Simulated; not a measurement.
# Cu3VSe4, a composed functional: a self-consistent calculation at fixed positions

Program: an electronic-structure code (development build), plane waves with its own PAW datasets. The cell matches entry 8101225 of the Crystallography Open Database, at 1.033 times its volume per atom.

## Input

Lengths are in Å, energies in eV and positions fractional. Keys for the starting density, mixing and convergence are left out.

```yaml
crystal:
  lattice:
    - [5.624232, 0.0, 0.0]
    - [0.0, 5.624232, 0.0]
    - [0.0, 0.0, 5.624232]
  atoms:
    - { symbol: Cu, position: [0.0, 0.5, 0.5] }
    - { symbol: Cu, position: [0.5, 0.0, 0.5] }
    - { symbol: Cu, position: [0.5, 0.5, 0.0] }
    - { symbol: V, position: [0.5, 0.5, 0.5] }
    - { symbol: Se, position: [0.2554, 0.2554, 0.2554] }
    - { symbol: Se, position: [0.2554, 0.7446, 0.7446] }
    - { symbol: Se, position: [0.7446, 0.7446, 0.2554] }
    - { symbol: Se, position: [0.7446, 0.2554, 0.7446] }
kpoints:
  mp_grid: { grid: [3, 3, 3], shift: [0.0, 0.0, 0.0] }
magnetization:
  spin_polarized: false
scf:
  occupations: { method: fermi_dirac }
  lower_state_search: "off"
hamiltonian:
  pseudopotentials: { kind: paw }
  xc: { exchange: r2scan, correlation: pbe }
basis:
  ecutwfc: 500
```

## Result

- Free energy: -44723.7199 eV per cell, -5590.4650 eV per atom (its zero depends on the PAW datasets)
- Energy extrapolated to zero smearing: -44723.7189 eV per cell
- Valence electrons: 134
- k-points at the start of the run: 4
- Spin: not polarised

Electrons near each atom are the smooth valence density's integral over a sphere (radii in Å: Cu 1.40, V 1.40, Se 1.40). The spheres may overlap, only waves up to 11 Å⁻¹ are summed, and the values aren't ionic charges.

| Atom | Electrons |
|---|---|
| Cu 1 | 18.62 |
| Cu 2 | 18.62 |
| Cu 3 | 18.62 |
| V 4 | 12.36 |
| Se 5 | 15.16 |
| Se 6 | 15.16 |
| Se 7 | 15.16 |
| Se 8 | 15.16 |

Long-wave Fourier components of the smooth valence density, as its integral over the cell times exp(-iG·r), in electrons:

| h k l | d, Å | Re | Im |
|---|---|---|---|
| 0 0 1 | 5.624 | -30.5 | 0.00 |
| 0 1 0 | 5.624 | -30.5 | 0.00 |
| 1 0 0 | 5.624 | -30.5 | 0.00 |
| 0 1 1 | 3.977 | -6.30 | 0.00 |
| 0 1 -1 | 3.977 | -6.30 | 0.00 |
| 1 0 1 | 3.977 | -6.30 | 0.00 |
| 1 0 -1 | 3.977 | -6.30 | 0.00 |
| 1 1 0 | 3.977 | -6.30 | 0.00 |
| 1 -1 0 | 3.977 | -6.30 | 0.00 |
| 1 1 1 | 3.247 | 36.4 | 45.6 |
| 1 1 -1 | 3.247 | 36.4 | -45.6 |
| 1 -1 1 | 3.247 | 36.4 | -45.6 |
| 1 -1 -1 | 3.247 | 36.4 | 45.6 |
| 0 0 2 | 2.812 | 8.71 | 0.00 |

This state isn't known to be the ground state.
